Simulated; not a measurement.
# Sb4Nb2, r2SCAN: a self-consistent calculation at fixed positions

Program: an electronic-structure code (development build), plane waves with its own PAW datasets. The cell matches entry 2310580 of the Crystallography Open Database, at 1.021 times its volume per atom.

## Input

Lengths are in Å, energies in eV and positions fractional. Keys for the starting density, mixing and convergence are left out.

```yaml
crystal:
  lattice:
    - [5.15521026, 1.82861687, 0.0]
    - [5.15521026, -1.82861687, 0.0]
    - [4.20443421, 0.0, -7.2617926]
  atoms:
    - { symbol: Sb, position: [0.142, 0.142, 0.973] }
    - { symbol: Sb, position: [0.858, 0.858, 0.027] }
    - { symbol: Nb, position: [0.843, 0.843, 0.696] }
    - { symbol: Nb, position: [0.157, 0.157, 0.304] }
    - { symbol: Sb, position: [0.596, 0.596, 0.607] }
    - { symbol: Sb, position: [0.404, 0.404, 0.393] }
kpoints:
  mp_grid: { grid: [5, 5, 3], shift: [0.0, 0.0, 0.5] }
magnetization:
  spin_polarized: false
scf:
  occupations: { method: cold, width: 0.1641 }
  lower_state_search: "off"
hamiltonian:
  pseudopotentials: { kind: paw }
  xc: r2scan
basis:
  ecutwfc: 500
```

## Result

- Free energy: -35125.6098 eV per cell, -5854.2683 eV per atom (its zero depends on the PAW datasets)
- Energy extrapolated to zero smearing: -35125.6102 eV per cell
- Valence electrons: 86
- k-points at the start of the run: 24
- Spin: not polarised

Electrons near each atom are the smooth valence density's integral over a sphere (radii in Å: Sb 1.40, Nb 1.40). The spheres may overlap, only waves up to 11 Å⁻¹ are summed, and the values aren't ionic charges.

| Atom | Electrons |
|---|---|
| Sb 1 | 13.27 |
| Sb 2 | 13.27 |
| Nb 3 | 11.27 |
| Nb 4 | 11.27 |
| Sb 5 | 13.21 |
| Sb 6 | 13.21 |

Long-wave Fourier components of the smooth valence density, as its integral over the cell times exp(-iG·r), in electrons:

| h k l | d, Å | Re | Im |
|---|---|---|---|
| 0 0 1 | 7.262 | -2.17 | 0.00 |
| 1 1 1 | 5.112 | -8.68 | 0.00 |
| 1 1 0 | 4.461 | -4.10 | 0.00 |
| 1 1 2 | 3.946 | 0.18 | 0.00 |
| 0 0 2 | 3.631 | 11.1 | 0.00 |
| 0 1 0 | 3.384 | 4.59 | 0.00 |
| 1 0 0 | 3.384 | 4.59 | 0.00 |
| 0 1 1 | 3.318 | 5.42 | 0.00 |
| 1 0 1 | 3.318 | 5.42 | 0.00 |
| 1 1 -1 | 3.160 | -8.71 | 0.00 |
| 0 1 -1 | 2.866 | 33.1 | 0.00 |
| 1 0 -1 | 2.866 | 33.1 | 0.00 |
| 1 1 3 | 2.794 | 23.4 | 0.00 |
| 0 1 2 | 2.750 | 21.2 | 0.00 |

This state isn't known to be the ground state.
